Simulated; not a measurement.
# Rb2Cs2Au2Se6, a composed functional: a self-consistent calculation at fixed positions

Program: an electronic-structure code (development build), plane waves with its own PAW datasets. The cell is a known structure type with other elements put in, then strained and with its atoms displaced. It was generated, and needn't be a real material.

## Input

Lengths are in Å, energies in eV and positions fractional. Keys for the starting density, mixing and convergence are left out.

```yaml
crystal:
  lattice:
    - [4.483263, 0.021184, 0.007211]
    - [2.202759, -8.167917, 0.046512]
    - [-0.018786, 0.060914, -11.374124]
  atoms:
    - { symbol: Rb, position: [0.992968, 0.007268, 0.001353] }
    - { symbol: Rb, position: [0.005325, 0.012974, 0.49189] }
    - { symbol: Cs, position: [0.751452, 0.511466, 0.747961] }
    - { symbol: Cs, position: [0.25528, 0.476858, 0.254215] }
    - { symbol: Au, position: [0.470755, 0.072805, 0.748447] }
    - { symbol: Au, position: [0.548825, 0.908069, 0.254499] }
    - { symbol: Se, position: [0.353196, 0.241907, 0.949307] }
    - { symbol: Se, position: [0.598045, 0.75363, 0.452284] }
    - { symbol: Se, position: [0.599871, 0.767462, 0.047674] }
    - { symbol: Se, position: [0.390467, 0.245702, 0.551143] }
    - { symbol: Se, position: [0.068732, 0.883617, 0.746661] }
    - { symbol: Se, position: [0.954153, 0.123815, 0.261847] }
kpoints:
  mp_grid: { grid: [4, 3, 2], shift: [0.5, 0.0, 0.0] }
magnetization:
  spin_polarized: false
scf:
  occupations: { method: fermi_dirac, width: 0.0159 }
  lower_state_search: "off"
hamiltonian:
  pseudopotentials: { kind: paw }
  xc: { exchange: r2scan, correlation: pbe }
basis:
  ecutwfc: 500
```

## Result

- Free energy: -77117.6440 eV per cell, -6426.4703 eV per atom (its zero depends on the PAW datasets)
- Energy extrapolated to zero smearing: -77117.6350 eV per cell
- Valence electrons: 170
- k-points at the start of the run: 12
- Spin: not polarised

Electrons near each atom are the smooth valence density's integral over a sphere (radii in Å: Rb 1.40, Cs 1.40, Au 1.40, Se 1.40). The spheres may overlap, only waves up to 11 Å⁻¹ are summed, and the values aren't ionic charges.

| Atom | Electrons |
|---|---|
| Rb 1 | 7.62 |
| Rb 2 | 7.64 |
| Cs 3 | 6.68 |
| Cs 4 | 6.68 |
| Au 5 | 17.65 |
| Au 6 | 17.65 |
| Se 7 | 14.86 |
| Se 8 | 14.86 |
| Se 9 | 14.87 |
| Se 10 | 14.87 |
| Se 11 | 14.87 |
| Se 12 | 14.87 |

Long-wave Fourier components of the smooth valence density, as its integral over the cell times exp(-iG·r), in electrons:

| h k l | d, Å | Re | Im |
|---|---|---|---|
| 0 0 1 | 11.374 | -2.48 | 0.14 |
| 0 1 0 | 8.178 | 56.8 | -0.31 |
| 0 1 -1 | 6.673 | -12.9 | -0.21 |
| 0 1 1 | 6.606 | 13.4 | 1.35 |
| 0 0 2 | 5.687 | -13.1 | 2.82 |
| 0 1 -2 | 4.692 | -21.6 | -2.39 |
| 0 1 2 | 4.646 | -19.2 | 0.33 |
| 1 0 0 | 4.334 | -31.7 | -3.45 |
| 1 1 0 | 4.313 | -29.5 | -5.89 |
| 0 2 0 | 4.089 | -14.4 | 2.31 |
| 1 0 -1 | 4.051 | -15.1 | -0.99 |
| 1 0 1 | 4.050 | 18.1 | -2.20 |
| 1 1 -1 | 4.041 | 15.7 | -0.14 |
| 1 1 1 | 4.025 | -22.7 | -0.96 |

This state isn't known to be the ground state.
